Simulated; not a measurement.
# Ba2CaWF6, r2SCAN: a self-consistent calculation at fixed positions

Program: an electronic-structure code (development build), plane waves with its own PAW datasets. The cell is a known structure type with other elements put in, at an estimated volume. It was generated, and needn't be a real material.

## Input

Lengths are in Å, energies in eV and positions fractional. Keys for the starting density, mixing and convergence are left out.

```yaml
crystal:
  lattice:
    - [0.0, 4.387268, 4.387268]
    - [4.387268, 0.0, 4.387268]
    - [4.387268, 4.387268, 0.0]
  atoms:
    - { symbol: Ba, position: [0.25, 0.25, 0.25] }
    - { symbol: Ba, position: [0.75, 0.75, 0.75] }
    - { symbol: Ca, position: [0.0, 0.0, 0.0] }
    - { symbol: W, position: [0.5, 0.5, 0.5] }
    - { symbol: F, position: [0.72814, 0.27186, 0.27186] }
    - { symbol: F, position: [0.27186, 0.72814, 0.27186] }
    - { symbol: F, position: [0.27186, 0.72814, 0.72814] }
    - { symbol: F, position: [0.72814, 0.27186, 0.72814] }
    - { symbol: F, position: [0.27186, 0.27186, 0.72814] }
    - { symbol: F, position: [0.72814, 0.72814, 0.27186] }
kpoints:
  mp_grid: { grid: [4, 4, 4], shift: [0.0, 0.0, 0.0] }
magnetization:
  spin_polarized: false
scf:
  occupations: { method: fermi_dirac }
  lower_state_search: "off"
hamiltonian:
  pseudopotentials: { kind: paw }
  xc: r2scan
basis:
  ecutwfc: 500
```

## Result

- Free energy: -29012.1382 eV per cell, -2901.2138 eV per atom (its zero depends on the PAW datasets)
- Energy extrapolated to zero smearing: -29011.9772 eV per cell
- Valence electrons: 86
- k-points at the start of the run: 8
- Spin: not polarised

Electrons near each atom are the smooth valence density's integral over a sphere (radii in Å: Ba 1.40, Ca 1.40, W 1.40, F 0.96). The spheres may overlap, only waves up to 11 Å⁻¹ are summed, and the values aren't ionic charges.

| Atom | Electrons |
|---|---|
| Ba 1 | 7.39 |
| Ba 2 | 7.39 |
| Ca 3 | 8.54 |
| W 4 | 13.20 |
| F 5 | 6.77 |
| F 6 | 6.77 |
| F 7 | 6.77 |
| F 8 | 6.77 |
| F 9 | 6.77 |
| F 10 | 6.77 |

Long-wave Fourier components of the smooth valence density, as its integral over the cell times exp(-iG·r), in electrons:

| h k l | d, Å | Re | Im |
|---|---|---|---|
| 0 0 1 | 5.066 | -8.52 | 0.00 |
| 0 1 0 | 5.066 | -8.52 | 0.00 |
| 1 0 0 | 5.066 | -8.52 | 0.00 |
| 1 1 1 | 5.066 | -8.52 | 0.00 |
| 0 1 1 | 4.387 | 18.9 | 0.00 |
| 1 0 1 | 4.387 | 18.9 | 0.00 |
| 1 1 0 | 4.387 | 18.9 | 0.00 |
| 0 1 -1 | 3.102 | 10.4 | 0.00 |
| 1 0 -1 | 3.102 | 10.4 | 0.00 |
| 1 1 2 | 3.102 | 10.4 | 0.00 |
| 1 2 1 | 3.102 | 10.4 | 0.00 |
| 1 -1 0 | 3.102 | 10.4 | 0.00 |
| 2 1 1 | 3.102 | 10.4 | 0.00 |
| 0 1 2 | 2.646 | -0.06 | 0.00 |

This state isn't known to be the ground state.
